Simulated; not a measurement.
# Mn2Y2F6, r2SCAN: a self-consistent calculation at fixed positions

Program: an electronic-structure code (development build), plane waves with its own PAW datasets. The cell is a known structure type with other elements put in, at an estimated volume. It was generated, and needn't be a real material.

## Input

Lengths are in Å, energies in eV and positions fractional. Keys for the starting density, mixing and convergence are left out.

```yaml
crystal:
  lattice:
    - [3.11767828, 0.0, 0.0]
    - [1.55883914, -5.17318047, 0.0]
    - [0.0, 0.0, -7.60925955]
  atoms:
    - { symbol: Mn, position: [0.0, 0.0, 0.0] }
    - { symbol: Mn, position: [0.0, 0.0, 0.5] }
    - { symbol: "Y", position: [0.254, 0.492, 0.75] }
    - { symbol: "Y", position: [0.746, 0.508, 0.25] }
    - { symbol: F, position: [0.9276, 0.1448, 0.75] }
    - { symbol: F, position: [0.0724, 0.8552, 0.25] }
    - { symbol: F, position: [0.6273, 0.7454, 0.9424] }
    - { symbol: F, position: [0.3727, 0.2546, 0.4424] }
    - { symbol: F, position: [0.3727, 0.2546, 0.0576] }
    - { symbol: F, position: [0.6273, 0.7454, 0.5576] }
kpoints:
  mp_grid: { grid: [6, 4, 3], shift: [0.5, 0.5, 0.0] }
magnetization:
  spin_polarized: false
scf:
  occupations: { method: cold, width: 0.1344 }
  lower_state_search: "off"
hamiltonian:
  pseudopotentials: { kind: paw }
  xc: r2scan
basis:
  ecutwfc: 500
```

## Result

- Free energy: -20388.5906 eV per cell, -2038.8591 eV per atom (its zero depends on the PAW datasets)
- Energy extrapolated to zero smearing: -20388.5869 eV per cell
- Valence electrons: 94
- k-points at the start of the run: 24
- Spin: not polarised

Electrons near each atom are the smooth valence density's integral over a sphere (radii in Å: Mn 1.40, Y 1.40, F 0.96). The spheres may overlap, only waves up to 11 Å⁻¹ are summed, and the values aren't ionic charges.

| Atom | Electrons |
|---|---|
| Mn 1 | 14.77 |
| Mn 2 | 14.77 |
| Y 3 | 8.92 |
| Y 4 | 8.92 |
| F 5 | 6.79 |
| F 6 | 6.79 |
| F 7 | 6.77 |
| F 8 | 6.77 |
| F 9 | 6.77 |
| F 10 | 6.77 |

Long-wave Fourier components of the smooth valence density, as its integral over the cell times exp(-iG·r), in electrons:

| h k l | d, Å | Re | Im |
|---|---|---|---|
| 0 1 0 | 5.173 | 17.1 | 0.00 |
| 0 1 1 | 4.278 | 1.73 | 0.00 |
| 0 1 -1 | 4.278 | -1.73 | 0.00 |
| 0 0 2 | 3.805 | 16.2 | 0.00 |
| 0 1 2 | 3.065 | 24.9 | 0.00 |
| 0 1 -2 | 3.065 | 24.9 | 0.00 |
| 1 0 0 | 2.985 | 15.4 | 0.00 |
| 1 1 0 | 2.985 | 15.4 | 0.00 |
| 1 0 1 | 2.779 | -0.55 | 0.00 |
| 1 0 -1 | 2.779 | 0.55 | 0.00 |
| 1 1 1 | 2.779 | 0.55 | 0.00 |
| 1 1 -1 | 2.779 | -0.55 | 0.00 |
| 0 2 0 | 2.587 | 5.60 | 0.00 |
| 0 2 1 | 2.449 | 8.83 | 0.00 |

This state isn't known to be the ground state.
